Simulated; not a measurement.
# Y2Li2F8, PBEsol: a self-consistent calculation at fixed positions

Program: an electronic-structure code (development build), plane waves with its own PAW datasets. The cell matches entry 1531438 of the Crystallography Open Database, at 1.023 times its volume per atom.

## Input

Lengths are in Å, energies in eV and positions fractional. Keys for the starting density, mixing and convergence are left out.

```yaml
crystal:
  lattice:
    - [-2.76159945, 5.24836195, 2.39838463]
    - [2.31839011, -5.24836195, 2.39838463]
    - [2.76159945, 5.24836195, -2.39838463]
  atoms:
    - { symbol: "Y", position: [0.879, 0.25, 0.129] }
    - { symbol: "Y", position: [0.121, 0.75, 0.871] }
    - { symbol: Li, position: [0.362, 0.25, 0.612] }
    - { symbol: Li, position: [0.638, 0.75, 0.388] }
    - { symbol: F, position: [0.4322, 0.073, 0.2332] }
    - { symbol: F, position: [0.1602, 0.427, 0.8592] }
    - { symbol: F, position: [0.5678, 0.927, 0.7668] }
    - { symbol: F, position: [0.8398, 0.573, 0.1408] }
    - { symbol: F, position: [0.7877, 0.186, 0.4617] }
    - { symbol: F, position: [0.2757, 0.314, 0.1017] }
    - { symbol: F, position: [0.2123, 0.814, 0.5383] }
    - { symbol: F, position: [0.7243, 0.686, 0.8983] }
kpoints:
  mp_grid: { grid: [4, 5, 4], shift: [0.0, 0.0, 0.0] }
magnetization:
  spin_polarized: false
scf:
  occupations: { method: fermi_dirac }
  lower_state_search: "off"
hamiltonian:
  pseudopotentials: { kind: paw }
  xc: pbesol
basis:
  ecutwfc: 420
```

## Result

- Free energy: -14420.8675 eV per cell, -1201.7390 eV per atom (its zero depends on the PAW datasets)
- Energy extrapolated to zero smearing: -14420.8675 eV per cell
- Valence electrons: 84
- k-points at the start of the run: 42
- Spin: not polarised

Electrons near each atom are the smooth valence density's integral over a sphere (radii in Å: Y 1.40, Li 1.40, F 0.96). The spheres may overlap, only waves up to 11 Å⁻¹ are summed, and the values aren't ionic charges.

| Atom | Electrons |
|---|---|
| Y 1 | 9.27 |
| Y 2 | 9.27 |
| Li 3 | 4.01 |
| Li 4 | 4.01 |
| F 5 | 6.78 |
| F 6 | 6.78 |
| F 7 | 6.78 |
| F 8 | 6.78 |
| F 9 | 6.78 |
| F 10 | 6.78 |
| F 11 | 6.78 |
| F 12 | 6.78 |

Long-wave Fourier components of the smooth valence density, as the integral over the cell of the density times exp(-iG·r), in electrons:

| h k l | d, Å | Re | Im |
|---|---|---|---|
| 1 -1 1 | 5.248 | 2.33 | 0.00 |
| 0 0 1 | 4.557 | 14.2 | 0.00 |
| 1 -1 0 | 4.557 | -14.2 | 0.00 |
| 0 1 -1 | 4.363 | 3.83 | 0.00 |
| 1 0 0 | 4.363 | 3.83 | 0.00 |
| 0 1 -2 | 2.998 | 10.4 | 0.00 |
| 2 -1 0 | 2.998 | -10.4 | 0.00 |
| 1 -1 2 | 2.878 | -4.81 | 0.00 |
| 2 -2 1 | 2.878 | 4.81 | 0.00 |
| 1 -2 2 | 2.827 | 8.11 | 0.00 |
| 2 -1 1 | 2.827 | 8.11 | 0.00 |
| 1 0 1 | 2.812 | 11.0 | 0.00 |
| 1 -2 1 | 2.812 | -11.0 | 0.00 |
| 2 -2 2 | 2.624 | 10.2 | 0.00 |

This state isn't known to be the ground state.
